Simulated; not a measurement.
# Cr2S4Li2, r2SCAN +U: a self-consistent calculation at fixed positions

Program: an electronic-structure code (development build), plane waves with its own PAW datasets. The cell is a known structure type with other elements put in, at an estimated volume. It was generated, and needn't be a real material.

## Input

Lengths are in Å, energies in eV and positions fractional. Keys for the starting density, mixing and convergence are left out.

```yaml
crystal:
  lattice:
    - [3.33638449, 0.0, 5.57930755]
    - [-1.66819274, 2.88939567, 0.0]
    - [3.33638449, 0.0, -5.57930755]
  atoms:
    - { symbol: Cr, position: [0.0, 0.0, 0.0] }
    - { symbol: Cr, position: [0.5, 0.0, 0.5] }
    - { symbol: S, position: [0.29165, 0.6667, 0.04165] }
    - { symbol: S, position: [0.79165, 0.6667, 0.54165] }
    - { symbol: S, position: [0.20835, 0.3333, 0.45835] }
    - { symbol: S, position: [0.70835, 0.3333, 0.95835] }
    - { symbol: Li, position: [0.25, 0.0, 0.75] }
    - { symbol: Li, position: [0.75, 0.0, 0.25] }
kpoints:
  mp_grid: { grid: [4, 6, 4], shift: [0.5, 0.5, 0.5] }
magnetization:
  spin_polarized: true
scf:
  occupations: { method: fermi_dirac }
hamiltonian:
  pseudopotentials: { kind: paw }
  xc: r2scan
  hubbard:
    projectors: all-electron-ortho-atomic
    sites: [{ species: Cr, l: d, u_eff: 6.54 }]
basis:
  ecutwfc: 500
```

## Result

- Free energy: -10801.1549 eV per cell, -1350.1444 eV per atom (its zero depends on the PAW datasets)
- Energy extrapolated to zero smearing: -10801.1540 eV per cell
- Valence electrons: 58
- k-points at the start of the run: 48
- Spin: collinear
- Total spin moment of the cell: about 6.0 μB

Electrons near each atom are the smooth valence density's integral over a sphere (radii in Å: Cr 1.40, S 1.32, Li 1.40). The spheres may overlap, only waves up to 11 Å⁻¹ are summed, and the values aren't ionic charges. The spin moments are the program's own, from other spheres that don't overlap.

| Atom | Electrons | Spin moment, μB |
|---|---|---|
| Cr 1 | 13.54 | 3.13 |
| Cr 2 | 13.54 | 3.13 |
| S 3 | 5.61 | -0.21 |
| S 4 | 5.61 | -0.21 |
| S 5 | 5.61 | -0.21 |
| S 6 | 5.61 | -0.21 |
| Li 7 | 3.39 | -0.01 |
| Li 8 | 3.39 | -0.01 |

Long-wave Fourier components of the smooth valence density, as its integral over the cell times exp(-iG·r), in electrons:

| h k l | d, Å | Re | Im |
|---|---|---|---|
| 1 0 -1 | 5.579 | 19.3 | 0.00 |
| 0 1 0 | 2.889 | 16.9 | 0.00 |
| 1 -1 1 | 2.889 | 16.9 | 0.00 |
| 1 0 1 | 2.889 | 16.9 | 0.00 |
| 2 0 -2 | 2.790 | 11.9 | 0.00 |
| 1 1 -1 | 2.566 | 20.0 | 0.00 |
| 1 -1 -1 | 2.566 | 6.47 | 0.00 |
| 0 1 -2 | 2.566 | 6.47 | 0.00 |
| 2 -1 0 | 2.566 | 20.0 | 0.00 |
| 0 0 2 | 2.566 | 20.0 | 0.00 |
| 2 0 0 | 2.566 | 6.47 | 0.00 |
| 2 1 -2 | 2.007 | 17.9 | 0.00 |
| 2 -1 -2 | 2.007 | 17.8 | 0.00 |
| 1 1 -3 | 2.007 | 17.8 | 0.00 |

This state isn't known to be the ground state.
